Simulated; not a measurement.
# Ag2S4Fe, r2SCAN: a self-consistent calculation at fixed positions

Program: an electronic-structure code (development build), plane waves with its own PAW datasets. The cell is a crystal's, with a point defect. It was generated, and needn't be a real material.

## Input

Lengths are in Å, energies in eV and positions fractional. Keys for the starting density, mixing and convergence are left out.

```yaml
crystal:
  lattice:
    - [-0.008433, 5.714575, 0.000732]
    - [5.712745, -0.008433, 0.008266]
    - [2.844635, 2.852405, -5.203899]
  atoms:
    - { symbol: Ag, position: [0.018356, 0.955743, 0.044421] }
    - { symbol: Ag, position: [0.774763, 0.24682, 0.498504] }
    - { symbol: S, position: [0.318565, 0.392153, 0.763107] }
    - { symbol: S, position: [0.569149, 0.154633, 0.248531] }
    - { symbol: S, position: [0.907365, 0.842295, 0.735234] }
    - { symbol: S, position: [0.093672, 0.575759, 0.290176] }
    - { symbol: Fe, position: [0.504557, 0.539447, 0.961421] }
kpoints:
  mp_grid: { grid: [4, 4, 4], shift: [0.0, 0.0, 0.0] }
magnetization:
  spin_polarized: false
scf:
  occupations: { method: fermi_dirac }
  lower_state_search: "off"
hamiltonian:
  pseudopotentials: { kind: paw }
  xc: r2scan
basis:
  ecutwfc: 500
```

## Result

- Free energy: -23313.7180 eV per cell, -3330.5311 eV per atom (its zero depends on the PAW datasets)
- Energy extrapolated to zero smearing: -23313.6059 eV per cell
- Valence electrons: 78
- k-points at the start of the run: 36
- Spin: not polarised

Electrons near each atom are the smooth valence density's integral over a sphere (radii in Å: Ag 1.40, S 1.32, Fe 1.40). The spheres may overlap, only waves up to 11 Å⁻¹ are summed, and the values aren't ionic charges.

| Atom | Electrons |
|---|---|
| Ag 1 | 18.09 |
| Ag 2 | 18.24 |
| S 3 | 5.13 |
| S 4 | 5.08 |
| S 5 | 5.15 |
| S 6 | 5.55 |
| Fe 7 | 15.35 |

Long-wave Fourier components of the smooth valence density, as its integral over the cell times exp(-iG·r), in electrons:

| h k l | d, Å | Re | Im |
|---|---|---|---|
| 0 0 1 | 5.208 | 11.8 | -1.24 |
| 0 1 0 | 5.015 | -0.12 | -8.99 |
| 1 0 0 | 5.011 | 6.18 | 12.2 |
| 1 0 1 | 5.010 | -1.40 | -22.6 |
| 0 1 1 | 5.003 | -0.33 | 15.2 |
| 1 -1 0 | 4.046 | 11.6 | -1.67 |
| 1 1 1 | 4.034 | 12.8 | 0.34 |
| 1 -1 1 | 3.198 | 33.1 | 5.28 |
| 1 1 0 | 3.193 | 34.7 | 8.04 |
| 1 -1 -1 | 3.192 | 39.5 | -14.4 |
| 1 1 2 | 3.186 | 37.8 | -15.4 |
| 0 1 -1 | 2.971 | 2.37 | 23.6 |
| 1 0 -1 | 2.968 | -1.95 | -8.46 |
| 1 0 2 | 2.967 | 2.10 | 1.11 |

This state isn't known to be the ground state.
